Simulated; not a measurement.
# BaO3H6, a composed functional: a self-consistent calculation at fixed positions

Program: an electronic-structure code (development build), plane waves with its own PAW datasets. The system is an isolated atom, molecule or cluster in a periodic box.

## Input

Lengths are in Å, energies in eV and positions fractional. Keys for the starting density, mixing and convergence are left out.

```yaml
crystal:
  lattice:
    - [14.889687, 0.0, 0.0]
    - [0.0, 17.478993, 0.0]
    - [0.0, 0.0, 17.251057]
  atoms:
    - { symbol: Ba, position: [0.579399651, 0.528326099, 0.495091533] }
    - { symbol: O, position: [0.530310124, 0.391041823, 0.442511233] }
    - { symbol: H, position: [0.467324567, 0.376134084, 0.42166514] }
    - { symbol: H, position: [0.564924065, 0.340713299, 0.443792002] }
    - { symbol: O, position: [0.466241319, 0.567636199, 0.603154337] }
    - { symbol: H, position: [0.399963095, 0.575492912, 0.598484255] }
    - { symbol: H, position: [0.476660295, 0.584812401, 0.654784886] }
    - { symbol: O, position: [0.556542452, 0.621652524, 0.371013794] }
    - { symbol: H, position: [0.500375791, 0.638640022, 0.345215114] }
    - { symbol: H, position: [0.600036905, 0.659286701, 0.348310138] }
kpoints:
  mp_grid: { grid: [1, 1, 1], shift: [0.0, 0.0, 0.0] }
magnetization:
  spin_polarized: false
scf:
  occupations: { method: fermi_dirac }
  lower_state_search: "off"
hamiltonian:
  pseudopotentials: { kind: paw }
  xc: { exchange: { b88: 0.77, rpw86: 0.23 }, correlation: pbesol }
basis:
  ecutwfc: 420
```

## Result

- Free energy: -7800.4214 eV per cell, -780.0421 eV per atom (its zero depends on the PAW datasets)
- Energy extrapolated to zero smearing: -7800.4069 eV per cell
- Valence electrons: 34
- k-points at the start of the run: 1
- Spin: not polarised

Electrons near each atom are the smooth valence density's integral over a sphere (radii in Å: Ba 1.40, O 0.95, H 0.66). The spheres may overlap, only waves up to 11 Å⁻¹ are summed, and the values aren't ionic charges.

| Atom | Electrons |
|---|---|
| Ba 1 | 7.28 |
| O 2 | 5.87 |
| H 3 | 0.88 |
| H 4 | 0.92 |
| O 5 | 5.98 |
| H 6 | 0.96 |
| H 7 | 1.09 |
| O 8 | 5.92 |
| H 9 | 0.98 |
| H 10 | 0.96 |

Long-wave Fourier components of the smooth valence density, as its integral over the cell times exp(-iG·r), in electrons:

| h k l | d, Å | Re | Im |
|---|---|---|---|
| 0 1 0 | 17.479 | -27.9 | 5.46 |
| 0 0 1 | 17.251 | -28.2 | -4.12 |
| 1 0 0 | 14.890 | -30.7 | 6.55 |
| 0 1 1 | 12.278 | 23.7 | -1.04 |
| 0 1 -1 | 12.278 | 23.2 | -5.11 |
| 1 1 0 | 11.335 | 24.2 | -9.97 |
| 1 -1 0 | 11.335 | 26.0 | -0.57 |
| 1 0 1 | 11.272 | 29.0 | -2.05 |
| 1 0 -1 | 11.272 | 21.8 | -9.50 |
| 1 1 1 | 9.473 | -23.3 | 7.08 |
| 1 1 -1 | 9.473 | -17.7 | 7.58 |
| 1 -1 1 | 9.473 | -24.2 | -1.13 |
| 1 -1 -1 | 9.473 | -18.9 | 5.65 |
| 0 2 0 | 8.739 | 13.4 | -8.83 |

This state isn't known to be the ground state.
